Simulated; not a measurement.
# Sr2Cl4O8, a composed functional: a self-consistent calculation at fixed positions

Program: an electronic-structure code (development build), plane waves with its own PAW datasets. The cell is a slab in vacuum. It was generated, and needn't be a real material.

## Input

Lengths are in Å, energies in eV and positions fractional. Keys for the starting density, mixing and convergence are left out.

```yaml
crystal:
  lattice:
    - [11.247117, 0.0, 0.0]
    - [-0.003839, 6.055078, 0.0]
    - [0.0, 0.0, 11.247062]
  atoms:
    - { symbol: Sr, position: [0.762446, 0.7506, 0.181153] }
    - { symbol: Sr, position: [0.531558, 0.254066, 0.029856] }
    - { symbol: Cl, position: [0.099255, 0.747771, 0.171638] }
    - { symbol: Cl, position: [0.417004, 0.760117, 0.190756] }
    - { symbol: Cl, position: [0.198417, 0.254964, 0.038023] }
    - { symbol: Cl, position: [0.88294, 0.251381, 0.019728] }
    - { symbol: O, position: [0.982615, 0.909134, 0.193814] }
    - { symbol: O, position: [0.539634, 0.892002, 0.183598] }
    - { symbol: O, position: [0.403216, 0.603365, 0.077732] }
    - { symbol: O, position: [0.123283, 0.596806, 0.285661] }
    - { symbol: O, position: [0.317713, 0.100585, 0.025934] }
    - { symbol: O, position: [0.760272, 0.097389, 0.040694] }
    - { symbol: O, position: [0.900656, 0.405472, 0.137228] }
    - { symbol: O, position: [0.618246, 0.398635, 0.23887] }
kpoints:
  mp_grid: { grid: [2, 3, 1], shift: [0.0, 0.0, 0.0] }
magnetization:
  spin_polarized: false
scf:
  occupations: { method: fermi_dirac, width: 0.0276 }
  lower_state_search: "off"
hamiltonian:
  pseudopotentials: { kind: paw }
  xc:
    exchange: { pbe: { weight: 1.0, kappa: 0.573, mu: 0.23 } }
    correlation: pbe
basis:
  ecutwfc: 420
```

## Result

- Free energy: -15925.0808 eV per cell, -1137.5058 eV per atom (its zero depends on the PAW datasets)
- Energy extrapolated to zero smearing: -15925.0385 eV per cell
- Valence electrons: 96
- k-points at the start of the run: 4
- Spin: not polarised

Electrons near each atom are the smooth valence density's integral over a sphere (radii in Å: Sr 1.40, Cl 1.28, O 0.95). The spheres may overlap, only waves up to 11 Å⁻¹ are summed, and the values aren't ionic charges.

| Atom | Electrons |
|---|---|
| Sr 1 | 7.93 |
| Sr 2 | 7.95 |
| Cl 3 | 6.95 |
| Cl 4 | 7.14 |
| Cl 5 | 6.46 |
| Cl 6 | 6.85 |
| O 7 | 5.59 |
| O 8 | 5.71 |
| O 9 | 5.68 |
| O 10 | 5.59 |
| O 11 | 5.61 |
| O 12 | 5.63 |
| O 13 | 5.62 |
| O 14 | 5.32 |

Long-wave Fourier components of the smooth valence density, as its integral over the cell times exp(-iG·r), in electrons:

| h k l | d, Å | Re | Im |
|---|---|---|---|
| 1 0 0 | 11.247 | -3.65 | 4.27 |
| 0 0 1 | 11.247 | 55.4 | -57.0 |
| 1 0 1 | 7.953 | -0.83 | 1.87 |
| 1 0 -1 | 7.953 | -10.3 | 2.61 |
| 0 1 0 | 6.055 | -0.22 | -0.43 |
| 2 0 0 | 5.624 | 5.47 | 2.59 |
| 0 0 2 | 5.623 | -0.78 | -41.6 |
| 1 -1 0 | 5.333 | -6.97 | 0.12 |
| 0 1 1 | 5.332 | 22.0 | -9.87 |
| 0 1 -1 | 5.332 | -10.4 | -18.4 |
| 1 1 0 | 5.330 | 4.40 | 3.76 |
| 2 0 1 | 5.030 | -5.82 | 3.77 |
| 2 0 -1 | 5.030 | 4.07 | 20.4 |
| 1 0 2 | 5.030 | -0.03 | -2.19 |

This state isn't known to be the ground state.
